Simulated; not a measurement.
# TbIn3, r2SCAN: a self-consistent calculation at fixed positions

Program: an electronic-structure code (development build), plane waves with its own PAW datasets. The cell is a known structure type with other elements put in, at an estimated volume. It was generated, and needn't be a real material.

## Input

Lengths are in Å, energies in eV and positions fractional. Keys for the starting density, mixing and convergence are left out.

```yaml
crystal:
  lattice:
    - [4.698388, 0.0, 0.0]
    - [0.0, 4.698388, 0.0]
    - [0.0, 0.0, 4.698388]
  atoms:
    - { symbol: Tb, position: [0.0, 0.0, 0.0] }
    - { symbol: In, position: [0.0, 0.5, 0.5] }
    - { symbol: In, position: [0.5, 0.0, 0.5] }
    - { symbol: In, position: [0.5, 0.5, 0.0] }
kpoints:
  mp_grid: { grid: [4, 4, 4], shift: [0.5, 0.5, 0.5] }
magnetization:
  spin_polarized: false
scf:
  occupations: { method: fermi_dirac }
  lower_state_search: standard
hamiltonian:
  pseudopotentials: { kind: paw }
  xc: r2scan
basis:
  ecutwfc: 500
```

## Result

- Free energy: -26788.8380 eV per cell, -6697.2095 eV per atom (its zero depends on the PAW datasets)
- Energy extrapolated to zero smearing: -26788.7449 eV per cell
- Valence electrons: 58
- k-points at the start of the run: 32 (the crystal's symmetry wasn't imposed)
- Spin: not polarised

Electrons near each atom are the smooth valence density's integral over a sphere (radii in Å: Tb 1.40, In 1.40). The spheres may overlap, only waves up to 11 Å⁻¹ are summed, and the values aren't ionic charges.

| Atom | Electrons |
|---|---|
| Tb 1 | 16.79 |
| In 2 | 11.43 |
| In 3 | 11.43 |
| In 4 | 11.43 |

Long-wave Fourier components of the smooth valence density, as its integral over the cell times exp(-iG·r), in electrons:

| h k l | d, Å | Re | Im |
|---|---|---|---|
| 0 0 1 | 4.698 | 4.91 | 0.00 |
| 0 1 0 | 4.698 | 4.91 | 0.00 |
| 1 0 0 | 4.698 | 4.91 | 0.00 |
| 0 1 1 | 3.322 | 4.15 | 0.00 |
| 0 1 -1 | 3.322 | 4.14 | 0.00 |
| 1 0 1 | 3.322 | 4.15 | 0.00 |
| 1 0 -1 | 3.322 | 4.14 | 0.00 |
| 1 1 0 | 3.322 | 4.15 | 0.00 |
| 1 -1 0 | 3.322 | 4.14 | 0.00 |
| 1 1 1 | 2.713 | 31.2 | 0.00 |
| 1 1 -1 | 2.713 | 31.2 | 0.00 |
| 1 -1 1 | 2.713 | 31.2 | 0.00 |
| 1 -1 -1 | 2.713 | 31.2 | 0.00 |
| 0 0 2 | 2.349 | 26.9 | 0.00 |

This state isn't known to be the ground state.
